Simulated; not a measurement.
# F4Cs2Ag, PBE: a self-consistent calculation at fixed positions

Program: an electronic-structure code (development build), plane waves with its own PAW datasets. The cell is strained, with displaced atoms. It was generated, and needn't be a real material.

## Input

Lengths are in Å, energies in eV and positions fractional. Keys for the starting density, mixing and convergence are left out.

```yaml
crystal:
  lattice:
    - [-0.012129, 4.635078, -0.006429]
    - [4.470832, -0.012129, 0.007958]
    - [2.217025, 2.321433, -7.037501]
  atoms:
    - { symbol: F, position: [0.160978, 0.139976, 0.684305] }
    - { symbol: F, position: [0.82102, 0.856617, 0.291455] }
    - { symbol: Cs, position: [0.369581, 0.355721, 0.291784] }
    - { symbol: Cs, position: [0.60872, 0.644343, 0.733631] }
    - { symbol: F, position: [0.492638, 0.032936, 0.006149] }
    - { symbol: F, position: [0.013763, 0.480439, 0.992621] }
    - { symbol: Ag, position: [0.982813, 0.9417, 0.00674] }
kpoints:
  mp_grid: { grid: [4, 4, 3], shift: [0.5, 0.0, 0.0] }
magnetization:
  spin_polarized: false
scf:
  occupations: { method: fermi_dirac }
  lower_state_search: "off"
hamiltonian:
  pseudopotentials: { kind: paw }
  xc: pbe
basis:
  ecutwfc: 420
```

## Result

- Free energy: -22168.6242 eV per cell, -3166.9463 eV per atom (its zero depends on the PAW datasets)
- Energy extrapolated to zero smearing: -22168.5743 eV per cell
- Valence electrons: 65
- k-points at the start of the run: 24
- Spin: not polarised

Electrons near each atom are the smooth valence density's integral over a sphere (radii in Å: F 0.96, Cs 1.40, Ag 1.40). The spheres may overlap, only waves up to 11 Å⁻¹ are summed, and the values aren't ionic charges.

| Atom | Electrons |
|---|---|
| F 1 | 6.64 |
| F 2 | 6.67 |
| Cs 3 | 6.71 |
| Cs 4 | 6.71 |
| F 5 | 6.66 |
| F 6 | 6.67 |
| Ag 7 | 17.97 |

Long-wave Fourier components of the smooth valence density, as its integral over the cell times exp(-iG·r), in electrons:

| h k l | d, Å | Re | Im |
|---|---|---|---|
| 0 0 1 | 7.038 | 23.9 | -0.79 |
| 1 0 1 | 4.406 | 18.1 | 1.92 |
| 1 0 0 | 4.399 | 13.7 | 0.61 |
| 0 1 0 | 4.265 | 15.8 | 3.42 |
| 0 1 1 | 4.257 | 14.2 | 3.34 |
| 0 0 2 | 3.519 | 9.04 | -1.35 |
| 1 0 2 | 3.302 | 9.46 | -2.29 |
| 1 0 -1 | 3.293 | 7.40 | 1.80 |
| 0 1 -1 | 3.242 | 7.42 | 5.03 |
| 0 1 2 | 3.231 | 7.38 | -1.92 |
| 1 -1 0 | 3.226 | 19.7 | -2.63 |
| 1 1 1 | 3.209 | 18.7 | 7.69 |
| 1 -1 1 | 2.938 | -2.57 | -4.13 |
| 1 -1 -1 | 2.928 | -4.01 | -2.71 |

This state isn't known to be the ground state.
